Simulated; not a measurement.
# Mn2C2O6, r2SCAN: a self-consistent calculation at fixed positions

Program: an electronic-structure code (development build), plane waves with its own PAW datasets. The cell is a slab in vacuum. It was generated, and needn't be a real material.

## Input

Lengths are in Å, energies in eV and positions fractional. Keys for the starting density, mixing and convergence are left out.

```yaml
crystal:
  lattice:
    - [5.973133, 0.0, 0.0]
    - [-1.85979, -8.120848, 0.0]
    - [0.0, 0.0, 9.759011]
  atoms:
    - { symbol: Mn, position: [0.924337, 0.179288, 0.087628], spin: 4.5 }
    - { symbol: Mn, position: [0.351998, 0.929416, 0.196629], spin: 4.5 }
    - { symbol: C, position: [0.735005, 0.808637, 0.025463] }
    - { symbol: C, position: [0.136279, 0.538564, 0.140283] }
    - { symbol: O, position: [0.712489, 0.6676, 0.08793] }
    - { symbol: O, position: [0.674704, 0.935038, 0.082377] }
    - { symbol: O, position: [0.651004, 0.303306, 0.141602] }
    - { symbol: O, position: [0.161328, 0.678542, 0.074296] }
    - { symbol: O, position: [0.182429, 0.426086, 0.082462] }
    - { symbol: O, position: [0.211723, 0.058572, 0.043258] }
kpoints:
  mp_grid: { grid: [3, 3, 1], shift: [0.0, 0.0, 0.0] }
magnetization:
  spin_polarized: true
scf:
  occupations: { method: fermi_dirac }
hamiltonian:
  pseudopotentials: { kind: paw }
  xc: r2scan
basis:
  ecutwfc: 500
```

## Result

- Free energy: -11709.1226 eV per cell, -1170.9123 eV per atom (its zero depends on the PAW datasets)
- Energy extrapolated to zero smearing: -11709.0387 eV per cell
- Valence electrons: 74
- k-points at the start of the run: 5
- Spin: collinear
- Total spin moment of the cell: about 10.0 μB

Electrons near each atom are the smooth valence density's integral over a sphere (radii in Å: Mn 1.40, C 1.06, O 0.95). The spheres may overlap, only waves up to 11 Å⁻¹ are summed, and the values aren't ionic charges. The spin moments are the program's own, from other spheres that don't overlap.

| Atom | Electrons | Spin moment, μB |
|---|---|---|
| Mn 1 | 13.69 | 4.15 |
| Mn 2 | 13.60 | 4.17 |
| C 3 | 4.77 | 0.17 |
| C 4 | 5.34 | 0.12 |
| O 5 | 5.75 | 0.11 |
| O 6 | 5.90 | 0.08 |
| O 7 | 5.29 | -0.91 |
| O 8 | 5.80 | 0.13 |
| O 9 | 6.03 | 0.07 |
| O 10 | 5.43 | -0.38 |

Long-wave Fourier components of the smooth valence density, as the integral over the cell of the density times exp(-iG·r), in electrons:

| h k l | d, Å | Re | Im |
|---|---|---|---|
| 0 0 1 | 9.759 | 52.9 | -41.8 |
| 0 1 0 | 8.121 | 14.4 | -0.06 |
| 0 1 1 | 6.242 | 7.63 | -10.9 |
| 0 1 -1 | 6.242 | 7.47 | 7.76 |
| 1 0 0 | 5.822 | 5.00 | -4.07 |
| 1 -1 0 | 5.329 | -11.6 | 9.38 |
| 1 0 1 | 5.000 | 3.47 | 2.25 |
| 1 0 -1 | 5.000 | 13.5 | -0.49 |
| 0 0 2 | 4.880 | 12.9 | -49.6 |
| 1 -1 1 | 4.677 | -0.16 | 24.4 |
| 1 -1 -1 | 4.677 | -4.37 | -2.06 |
| 1 1 0 | 4.299 | -1.49 | -12.0 |
| 0 1 2 | 4.183 | -5.69 | -8.44 |
| 0 1 -2 | 4.183 | 0.78 | 3.56 |

This state isn't known to be the ground state.
